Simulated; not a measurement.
# LuZr3, PBE: a self-consistent calculation at fixed positions

Program: an electronic-structure code (development build), plane waves with its own PAW datasets. The cell is a known structure type with other elements put in, at an estimated volume. It was generated, and needn't be a real material.

## Input

Lengths are in Å, energies in eV and positions fractional. Keys for the starting density, mixing and convergence are left out.

```yaml
crystal:
  lattice:
    - [4.104902, 0.0, 0.0]
    - [0.0, 4.104902, 0.0]
    - [0.0, 0.0, 4.104902]
  atoms:
    - { symbol: Lu, position: [0.0, 0.0, 0.0] }
    - { symbol: Zr, position: [0.0, 0.5, 0.5] }
    - { symbol: Zr, position: [0.5, 0.0, 0.5] }
    - { symbol: Zr, position: [0.5, 0.5, 0.0] }
kpoints:
  mp_grid: { grid: [5, 5, 5], shift: [0.0, 0.0, 0.0] }
magnetization:
  spin_polarized: false
scf:
  occupations: { method: fermi_dirac, width: 0.0778 }
  lower_state_search: "off"
hamiltonian:
  pseudopotentials: { kind: paw }
  xc: pbe
basis:
  ecutwfc: 420
```

## Result

- Free energy: -27280.6723 eV per cell, -6820.1681 eV per atom (its zero depends on the PAW datasets)
- Energy extrapolated to zero smearing: -27280.6531 eV per cell
- Valence electrons: 61
- k-points at the start of the run: 10
- Spin: not polarised

Electrons near each atom are the smooth valence density's integral over a sphere (radii in Å: Lu 1.40, Zr 1.40). The spheres may overlap, only waves up to 11 Å⁻¹ are summed, and the values aren't ionic charges.

| Atom | Electrons |
|---|---|
| Lu 1 | 23.62 |
| Zr 2 | 10.64 |
| Zr 3 | 10.64 |
| Zr 4 | 10.64 |

Long-wave Fourier components of the smooth valence density, as its integral over the cell times exp(-iG·r), in electrons:

| h k l | d, Å | Re | Im |
|---|---|---|---|
| 0 0 1 | 4.105 | 12.0 | 0.00 |
| 0 1 0 | 4.105 | 12.0 | 0.00 |
| 1 0 0 | 4.105 | 12.0 | 0.00 |
| 0 1 1 | 2.903 | 11.1 | 0.00 |
| 0 1 -1 | 2.903 | 11.1 | 0.00 |
| 1 0 1 | 2.903 | 11.1 | 0.00 |
| 1 0 -1 | 2.903 | 11.1 | 0.00 |
| 1 1 0 | 2.903 | 11.1 | 0.00 |
| 1 -1 0 | 2.903 | 11.1 | 0.00 |
| 1 1 1 | 2.370 | 27.5 | 0.00 |
| 1 1 -1 | 2.370 | 27.5 | 0.00 |
| 1 -1 1 | 2.370 | 27.5 | 0.00 |
| 1 -1 -1 | 2.370 | 27.5 | 0.00 |
| 0 0 2 | 2.053 | 22.9 | 0.00 |

This state isn't known to be the ground state.
